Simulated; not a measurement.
# Cr2O2Br2, r2SCAN +U with spin-orbit coupling: a self-consistent calculation at fixed positions

Program: an electronic-structure code (development build), plane waves with its own PAW datasets. The cell is strained, with displaced atoms. It was generated, and needn't be a real material.

## Input

Lengths are in Å, energies in eV and positions fractional. Keys for the starting density, mixing and convergence are left out.

```yaml
crystal:
  lattice:
    - [3.909802, 0.001912, -0.006505]
    - [0.0016, 3.278057, -0.009192]
    - [-0.014077, -0.023776, 8.463427]
  atoms:
    - { symbol: Cr, position: [0.282511, 0.266004, 0.100089], spin: 3, spin_axis: [-0.00166, -0.00281, 0.99999] }
    - { symbol: Cr, position: [0.757381, 0.758637, 0.895797], spin: -3, spin_axis: [-0.00166, -0.00281, 0.99999] }
    - { symbol: O, position: [0.1756, 0.841048, 0.998909] }
    - { symbol: O, position: [0.77309, 0.215433, 0.011559] }
    - { symbol: Br, position: [0.241776, 0.699068, 0.301468] }
    - { symbol: Br, position: [0.786899, 0.182889, 0.685688] }
kpoints:
  mp_grid: { grid: [5, 6, 2], shift: [0.5, 0.5, 0.5] }
magnetization:
  noncollinear: true
  spin_orbit: true
scf:
  occupations: { method: fermi_dirac }
hamiltonian:
  pseudopotentials: { kind: paw_fr }
  xc: r2scan
  hubbard:
    projectors: all-electron-ortho-atomic
    sites: [{ species: Cr, l: d, u_eff: 4.09 }]
basis:
  ecutwfc: 500
```

## Result

- Free energy: -13476.2593 eV per cell, -2246.0432 eV per atom (its zero depends on the PAW datasets)
- Energy extrapolated to zero smearing: -13476.2593 eV per cell
- Valence electrons: 54
- k-points at the start of the run: 60
- Spin: spinor wavefunctions
- Total spin moment of the cell: about (0.0, 0.0, 0.0) μB

Electrons near each atom are the smooth valence density's integral over a sphere (radii in Å: Cr 1.40, O 0.95, Br 1.40). The spheres may overlap, only waves up to 11 Å⁻¹ are summed, and the values aren't ionic charges. The spin moments are the program's own, under a smooth weight round each atom that overlaps its neighbours', so an atom can show some of a neighbour's spin and they needn't add up to the total.

| Atom | Electrons | Spin moment (x, y, z), μB |
|---|---|---|
| Cr 1 | 14.32 | -0.01, -0.01, 2.62 |
| Cr 2 | 14.14 | 0.00, 0.01, -2.63 |
| O 3 | 5.95 | 0.00, 0.00, 0.21 |
| O 4 | 5.87 | 0.00, 0.00, -0.18 |
| Br 5 | 6.32 | 0.00, 0.00, 0.04 |
| Br 6 | 6.27 | 0.00, 0.00, -0.02 |

Eigenvalues of the Hubbard occupation matrices (spin and orbital together):

- Cr 1 3d: 0.07 0.09 0.13 0.18 0.28 0.29 0.40 0.98 0.98 0.99
- Cr 2 3d: 0.07 0.09 0.10 0.21 0.26 0.30 0.38 0.98 0.98 0.99

Long-wave Fourier components of the smooth valence density, as its integral over the cell times exp(-iG·r), in electrons:

| h k l | d, Å | Re | Im |
|---|---|---|---|
| 0 0 1 | 8.463 | 28.0 | -0.31 |
| 0 0 2 | 4.232 | 9.89 | -1.08 |
| 1 0 0 | 3.910 | 2.55 | 0.60 |
| 1 0 -1 | 3.554 | 19.8 | -1.87 |
| 1 0 1 | 3.545 | -17.2 | 2.35 |
| 0 1 0 | 3.278 | 3.49 | -0.49 |
| 0 1 -1 | 3.062 | 9.20 | -3.49 |
| 0 1 1 | 3.051 | -3.33 | 2.33 |
| 1 0 -2 | 2.877 | 14.6 | -1.47 |
| 1 0 2 | 2.867 | -11.5 | 2.05 |
| 0 0 3 | 2.821 | 6.89 | -0.53 |
| 0 1 -2 | 2.599 | 22.1 | -1.34 |
| 0 1 2 | 2.584 | -16.2 | -0.98 |
| 1 1 0 | 2.513 | -4.38 | 4.33 |

This state isn't known to be the ground state.
